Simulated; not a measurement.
# Ti4C4O12, PBE +U: a self-consistent calculation at fixed positions

Program: an electronic-structure code (development build), plane waves with its own PAW datasets. The cell is a known structure type with other elements put in, at an estimated volume. It was generated, and needn't be a real material.

## Input

Lengths are in Å, energies in eV and positions fractional. Keys for the starting density, mixing and convergence are left out.

```yaml
crystal:
  lattice:
    - [4.57553185, -2.64168167, 4.94128866]
    - [-2.28776643, 3.96252749, 0.0]
    - [4.57553185, 2.64168167, -4.94128866]
  atoms:
    - { symbol: Ti, position: [0.0, 0.0, 0.0], spin: 1.0 }
    - { symbol: Ti, position: [0.5, 0.0, 0.5], spin: -1.0 }
    - { symbol: Ti, position: [0.0, 0.0, 0.5], spin: 1.0 }
    - { symbol: Ti, position: [0.5, 0.0, 0.0], spin: -1.0 }
    - { symbol: C, position: [0.0, 0.5, 0.25] }
    - { symbol: C, position: [0.5, 0.5, 0.75] }
    - { symbol: C, position: [0.0, 0.5, 0.75] }
    - { symbol: C, position: [0.5, 0.5, 0.25] }
    - { symbol: O, position: [0.13835, 0.5, 0.38835] }
    - { symbol: O, position: [0.63835, 0.5, 0.88835] }
    - { symbol: O, position: [0.0, 0.7767, 0.25] }
    - { symbol: O, position: [0.5, 0.7767, 0.75] }
    - { symbol: O, position: [0.36165, 0.2233, 0.61165] }
    - { symbol: O, position: [0.86165, 0.2233, 0.11165] }
    - { symbol: O, position: [0.36165, 0.5, 0.11165] }
    - { symbol: O, position: [0.86165, 0.5, 0.61165] }
    - { symbol: O, position: [0.0, 0.2233, 0.75] }
    - { symbol: O, position: [0.5, 0.2233, 0.25] }
    - { symbol: O, position: [0.13835, 0.7767, 0.88835] }
    - { symbol: O, position: [0.63835, 0.7767, 0.38835] }
kpoints:
  mp_grid: { grid: [4, 5, 3], shift: [0.5, 0.5, 0.5] }
magnetization:
  spin_polarized: true
scf:
  occupations: { method: fermi_dirac }
hamiltonian:
  pseudopotentials: { kind: paw }
  xc: pbe
  hubbard:
    projectors: all-electron-ortho-atomic
    sites: [{ species: Ti, l: d, u: 2.48, j: 0.53 }]
basis:
  ecutwfc: 420
```

## Result

- Free energy: -17809.7779 eV per cell, -890.4889 eV per atom (its zero depends on the PAW datasets)
- Energy extrapolated to zero smearing: -17809.7722 eV per cell
- Valence electrons: 136
- k-points at the start of the run: 30
- Spin: collinear
- Total spin moment of the cell: about 0.0 μB

Electrons near each atom are the smooth valence density's integral over a sphere (radii in Å: Ti 1.40, C 1.06, O 0.95). The spheres may overlap, only waves up to 11 Å⁻¹ are summed, and the values aren't ionic charges. The spin moments are the program's own, from other spheres that don't overlap.

| Atom | Electrons | Spin moment, μB |
|---|---|---|
| Ti 1 | 11.46 | 1.27 |
| Ti 2 | 11.46 | -1.27 |
| Ti 3 | 11.46 | 1.27 |
| Ti 4 | 11.46 | -1.27 |
| C 5 | 6.23 | 0.01 |
| C 6 | 6.23 | -0.01 |
| C 7 | 6.23 | 0.01 |
| C 8 | 6.23 | -0.01 |
| O 9 | 6.08 | 0.01 |
| O 10 | 6.08 | -0.01 |
| O 11 | 6.08 | -0.01 |
| O 12 | 6.08 | 0.01 |
| O 13 | 6.08 | -0.01 |
| O 14 | 6.08 | 0.01 |
| O 15 | 6.08 | -0.01 |
| O 16 | 6.08 | 0.01 |
| O 17 | 6.08 | -0.01 |
| O 18 | 6.08 | 0.01 |
| O 19 | 6.08 | 0.01 |
| O 20 | 6.08 | -0.01 |

Long-wave Fourier components of the smooth valence density, as its integral over the cell times exp(-iG·r), in electrons:

| h k l | d, Å | Re | Im |
|---|---|---|---|
| 0 1 0 | 3.494 | 10.6 | 0.00 |
| 2 -1 0 | 3.494 | 10.6 | 0.00 |
| 0 0 2 | 3.494 | 10.6 | 0.00 |
| 2 0 0 | 2.707 | 45.6 | 0.00 |
| 0 1 -2 | 2.707 | 45.6 | 0.00 |
| 2 -1 -2 | 2.707 | 45.6 | 0.00 |
| 2 0 -2 | 2.471 | -27.6 | 0.00 |
| 2 -2 0 | 2.288 | 10.1 | 0.00 |
| 0 1 2 | 2.288 | 10.1 | 0.00 |
| 2 -1 2 | 2.288 | 10.1 | 0.00 |
| 3 -2 -1 | 2.076 | 29.5 | 0.00 |
| 1 -2 1 | 2.076 | -29.5 | 0.00 |
| 3 -1 1 | 2.076 | -29.5 | 0.00 |
| 1 1 1 | 2.076 | 29.5 | 0.00 |

This state isn't known to be the ground state.
